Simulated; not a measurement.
# Sn2Zr2F12, PBE: a self-consistent calculation at fixed positions

Program: an electronic-structure code (development build), plane waves with its own PAW datasets. The cell is strained, with displaced atoms. It was generated, and needn't be a real material.

## Input

Lengths are in Å, energies in eV and positions fractional. Keys for the starting density, mixing and convergence are left out.

```yaml
crystal:
  lattice:
    - [6.424799, 0.004116, 0.003179]
    - [0.003268, 5.091, 0.000377]
    - [-2.786585, -0.001329, 6.183388]
  atoms:
    - { symbol: Sn, position: [0.755657, 0.011009, 0.234944] }
    - { symbol: Sn, position: [0.255768, 0.990385, 0.757207] }
    - { symbol: Zr, position: [0.752739, 0.472987, 0.748346] }
    - { symbol: Zr, position: [0.273232, 0.494241, 0.256505] }
    - { symbol: F, position: [0.672794, 0.200431, 0.923692] }
    - { symbol: F, position: [0.822173, 0.21824, 0.575412] }
    - { symbol: F, position: [0.352567, 0.792512, 0.096174] }
    - { symbol: F, position: [0.184272, 0.800318, 0.419006] }
    - { symbol: F, position: [0.921818, 0.666226, 0.034387] }
    - { symbol: F, position: [0.606441, 0.695607, 0.489566] }
    - { symbol: F, position: [0.074744, 0.279659, 0.981313] }
    - { symbol: F, position: [0.451572, 0.341222, 0.53779] }
    - { symbol: F, position: [0.485238, 0.676797, 0.80463] }
    - { symbol: F, position: [0.980091, 0.69997, 0.686124] }
    - { symbol: F, position: [0.509353, 0.298741, 0.190928] }
    - { symbol: F, position: [0.996186, 0.325479, 0.301471] }
kpoints:
  mp_grid: { grid: [3, 4, 3], shift: [0.0, 0.0, 0.0] }
magnetization:
  spin_polarized: false
scf:
  occupations: { method: fermi_dirac }
  lower_state_search: "off"
hamiltonian:
  pseudopotentials: { kind: paw }
  xc: pbe
basis:
  ecutwfc: 420
```

## Result

- Free energy: -30131.6493 eV per cell, -1883.2281 eV per atom (its zero depends on the PAW datasets)
- Energy extrapolated to zero smearing: -30131.6493 eV per cell
- Valence electrons: 136
- k-points at the start of the run: 19
- Spin: not polarised

Electrons near each atom are the smooth valence density's integral over a sphere (radii in Å: Sn 1.40, Zr 1.40, F 0.96). The spheres may overlap, only waves up to 11 Å⁻¹ are summed, and the values aren't ionic charges.

| Atom | Electrons |
|---|---|
| Sn 1 | 12.16 |
| Sn 2 | 12.06 |
| Zr 3 | 10.79 |
| Zr 4 | 10.40 |
| F 5 | 6.78 |
| F 6 | 6.79 |
| F 7 | 6.74 |
| F 8 | 6.73 |
| F 9 | 6.77 |
| F 10 | 6.80 |
| F 11 | 6.77 |
| F 12 | 6.87 |
| F 13 | 6.76 |
| F 14 | 6.77 |
| F 15 | 6.80 |
| F 16 | 6.76 |

Long-wave Fourier components of the smooth valence density, as its integral over the cell times exp(-iG·r), in electrons:

| h k l | d, Å | Re | Im |
|---|---|---|---|
| 0 0 1 | 6.185 | 0.72 | -0.48 |
| 1 0 0 | 5.859 | -2.39 | 3.63 |
| 1 0 -1 | 5.537 | 7.31 | -0.38 |
| 0 1 0 | 5.091 | -8.34 | -1.93 |
| 0 1 1 | 3.931 | -2.97 | -2.88 |
| 0 1 -1 | 3.930 | 9.28 | -2.08 |
| 1 1 0 | 3.845 | 13.7 | -2.48 |
| 1 -1 0 | 3.841 | -11.1 | -0.86 |
| 1 1 -1 | 3.749 | -36.9 | -2.08 |
| 1 -1 -1 | 3.746 | -37.0 | 1.60 |
| 1 0 1 | 3.582 | -1.11 | -1.46 |
| 1 0 -2 | 3.363 | -3.72 | 1.69 |
| 2 0 -1 | 3.205 | 1.50 | 2.14 |
| 0 0 2 | 3.092 | -12.8 | -4.59 |

This state isn't known to be the ground state.
